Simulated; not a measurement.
# Fe2LuSi2, PBE: a self-consistent calculation at fixed positions

Program: an electronic-structure code (development build), plane waves with its own PAW datasets. The cell is a known structure type with other elements put in, at an estimated volume. It was generated, and needn't be a real material.

## Input

Lengths are in Å, energies in eV and positions fractional. Keys for the starting density, mixing and convergence are left out.

```yaml
crystal:
  lattice:
    - [0.0, 3.861279, 0.0]
    - [3.861279, 0.0, 0.0]
    - [1.93064, 1.93064, -5.12483]
  atoms:
    - { symbol: Fe, position: [0.75, 0.25, 0.5] }
    - { symbol: Fe, position: [0.25, 0.75, 0.5] }
    - { symbol: Lu, position: [0.0, 0.0, 0.0] }
    - { symbol: Si, position: [0.375, 0.375, 0.25] }
    - { symbol: Si, position: [0.625, 0.625, 0.75] }
kpoints:
  mp_grid: { grid: [5, 5, 4], shift: [0.5, 0.5, 0.5] }
magnetization:
  spin_polarized: false
scf:
  occupations: { method: fermi_dirac }
  lower_state_search: "off"
hamiltonian:
  pseudopotentials: { kind: paw }
  xc: pbe
basis:
  ecutwfc: 420
```

## Result

- Free energy: -24968.1163 eV per cell, -4993.6233 eV per atom (its zero depends on the PAW datasets)
- Energy extrapolated to zero smearing: -24968.0196 eV per cell
- Valence electrons: 65
- k-points at the start of the run: 30
- Spin: not polarised

Electrons near each atom are the smooth valence density's integral over a sphere (radii in Å: Fe 1.40, Lu 1.40, Si 1.40). The spheres may overlap, only waves up to 11 Å⁻¹ are summed, and the values aren't ionic charges.

| Atom | Electrons |
|---|---|
| Fe 1 | 16.08 |
| Fe 2 | 16.08 |
| Lu 3 | 22.86 |
| Si 4 | 3.82 |
| Si 5 | 3.82 |

Long-wave Fourier components of the smooth valence density, as its integral over the cell times exp(-iG·r), in electrons:

| h k l | d, Å | Re | Im |
|---|---|---|---|
| 0 0 1 | 5.125 | -6.89 | 0.00 |
| 0 1 0 | 3.613 | 16.5 | 0.00 |
| 0 1 1 | 3.613 | 16.5 | 0.00 |
| 1 0 0 | 3.613 | 16.5 | 0.00 |
| 1 0 1 | 3.613 | 16.5 | 0.00 |
| 1 1 1 | 2.730 | -3.86 | 0.00 |
| 1 -1 0 | 2.730 | -3.86 | 0.00 |
| 0 0 2 | 2.562 | 34.8 | 0.00 |
| 0 1 2 | 2.559 | 16.4 | 0.00 |
| 0 1 -1 | 2.559 | 16.4 | 0.00 |
| 1 0 2 | 2.559 | 16.4 | 0.00 |
| 1 0 -1 | 2.559 | 16.4 | 0.00 |
| 1 1 0 | 2.410 | 34.5 | 0.00 |
| 1 1 2 | 2.410 | 34.5 | 0.00 |

This state isn't known to be the ground state.
